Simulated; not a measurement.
# HgPbI3, PBE: a self-consistent calculation at fixed positions

Program: an electronic-structure code (development build), plane waves with its own PAW datasets. The cell is a known structure type with other elements put in, at an estimated volume. It was generated, and needn't be a real material.

## Input

Lengths are in Å, energies in eV and positions fractional. Keys for the starting density, mixing and convergence are left out.

```yaml
crystal:
  lattice:
    - [5.947877, 0.0, 0.0]
    - [0.0, 5.947877, 0.0]
    - [0.0, 0.0, 5.947877]
  atoms:
    - { symbol: Hg, position: [0.0, 0.0, 0.0] }
    - { symbol: Pb, position: [0.5, 0.5, 0.5] }
    - { symbol: I, position: [0.5, 0.5, 0.0] }
    - { symbol: I, position: [0.0, 0.5, 0.5] }
    - { symbol: I, position: [0.5, 0.0, 0.5] }
kpoints:
  mp_grid: { grid: [3, 3, 3], shift: [0.5, 0.5, 0.5] }
magnetization:
  spin_polarized: false
scf:
  occupations: { method: fermi_dirac }
  lower_state_search: "off"
hamiltonian:
  pseudopotentials: { kind: paw }
  xc: pbe
basis:
  ecutwfc: 420
```

## Result

- Free energy: -48259.2404 eV per cell, -9651.8481 eV per atom (its zero depends on the PAW datasets)
- Energy extrapolated to zero smearing: -48259.1709 eV per cell
- Valence electrons: 85
- k-points at the start of the run: 4
- Spin: not polarised

Electrons near each atom are the smooth valence density's integral over a sphere (radii in Å: Hg 1.40, Pb 1.40, I 1.40). The spheres may overlap, only waves up to 11 Å⁻¹ are summed, and the values aren't ionic charges.

| Atom | Electrons |
|---|---|
| Hg 1 | 18.42 |
| Pb 2 | 11.94 |
| I 3 | 15.08 |
| I 4 | 15.08 |
| I 5 | 15.08 |

Long-wave Fourier components of the smooth valence density, as its integral over the cell times exp(-iG·r), in electrons:

| h k l | d, Å | Re | Im |
|---|---|---|---|
| 0 0 1 | 5.948 | -8.45 | 0.00 |
| 0 1 0 | 5.948 | -8.45 | 0.00 |
| 1 0 0 | 5.948 | -8.45 | 0.00 |
| 0 1 1 | 4.206 | 12.4 | 0.00 |
| 0 1 -1 | 4.206 | 12.4 | 0.00 |
| 1 0 1 | 4.206 | 12.4 | 0.00 |
| 1 0 -1 | 4.206 | 12.4 | 0.00 |
| 1 1 0 | 4.206 | 12.4 | 0.00 |
| 1 -1 0 | 4.206 | 12.4 | 0.00 |
| 1 1 1 | 3.434 | 39.2 | 0.00 |
| 1 1 -1 | 3.434 | 39.2 | 0.00 |
| 1 -1 1 | 3.434 | 39.2 | 0.00 |
| 1 -1 -1 | 3.434 | 39.2 | 0.00 |
| 0 0 2 | 2.974 | 49.9 | 0.00 |

This state isn't known to be the ground state.
